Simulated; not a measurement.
# Ge2Tb2, r2SCAN: a self-consistent calculation at fixed positions

Program: an electronic-structure code (development build), plane waves with its own PAW datasets. The cell matches entry 1539241 of the Crystallography Open Database, at 1.003 times its volume per atom.

## Input

Lengths are in Å, energies in eV and positions fractional. Keys for the starting density, mixing and convergence are left out.

```yaml
crystal:
  lattice:
    - [4.29123626, 5.34601271, 0.0]
    - [4.29123626, -5.34601271, 0.0]
    - [0.0, 0.0, -7.85556176]
  atoms:
    - { symbol: Ge, position: [0.41, 0.59, 0.75] }
    - { symbol: Ge, position: [0.59, 0.41, 0.25] }
    - { symbol: Tb, position: [0.1418, 0.8582, 0.75] }
    - { symbol: Tb, position: [0.8582, 0.1418, 0.25] }
kpoints:
  mp_grid: { grid: [3, 3, 3], shift: [0.0, 0.0, 0.0] }
magnetization:
  spin_polarized: false
scf:
  occupations: { method: gaussian, width: 0.0666 }
  lower_state_search: standard
hamiltonian:
  pseudopotentials: { kind: paw }
  xc: r2scan
basis:
  ecutwfc: 500
```

## Result

- Free energy: -28500.1442 eV per cell, -7125.0361 eV per atom (its zero depends on the PAW datasets)
- Energy extrapolated to zero smearing: -28500.1137 eV per cell
- Valence electrons: 66
- k-points at the start of the run: 8
- Spin: not polarised

Electrons near each atom are the smooth valence density's integral over a sphere (radii in Å: Ge 1.40, Tb 1.40). The spheres may overlap, only waves up to 11 Å⁻¹ are summed, and the values aren't ionic charges.

| Atom | Electrons |
|---|---|
| Ge 1 | 12.48 |
| Ge 2 | 12.48 |
| Tb 3 | 16.68 |
| Tb 4 | 16.68 |

Long-wave Fourier components of the smooth valence density, as its integral over the cell times exp(-iG·r), in electrons:

| h k l | d, Å | Re | Im |
|---|---|---|---|
| 0 1 0 | 6.693 | -1.18 | 0.00 |
| 1 0 0 | 6.693 | -1.18 | 0.00 |
| 1 -1 0 | 5.346 | 3.80 | 0.00 |
| 0 1 1 | 5.095 | -36.7 | 0.00 |
| 0 1 -1 | 5.095 | 36.7 | 0.00 |
| 1 0 1 | 5.095 | 36.7 | 0.00 |
| 1 0 -1 | 5.095 | -36.7 | 0.00 |
| 1 -1 1 | 4.420 | 7.09 | 0.00 |
| 1 -1 -1 | 4.420 | -7.09 | 0.00 |
| 1 1 0 | 4.291 | 51.3 | 0.00 |
| 0 0 2 | 3.928 | -49.8 | 0.00 |
| 0 1 2 | 3.388 | 1.36 | 0.00 |
| 0 1 -2 | 3.388 | 1.36 | 0.00 |
| 1 0 2 | 3.388 | 1.36 | 0.00 |

This state isn't known to be the ground state.
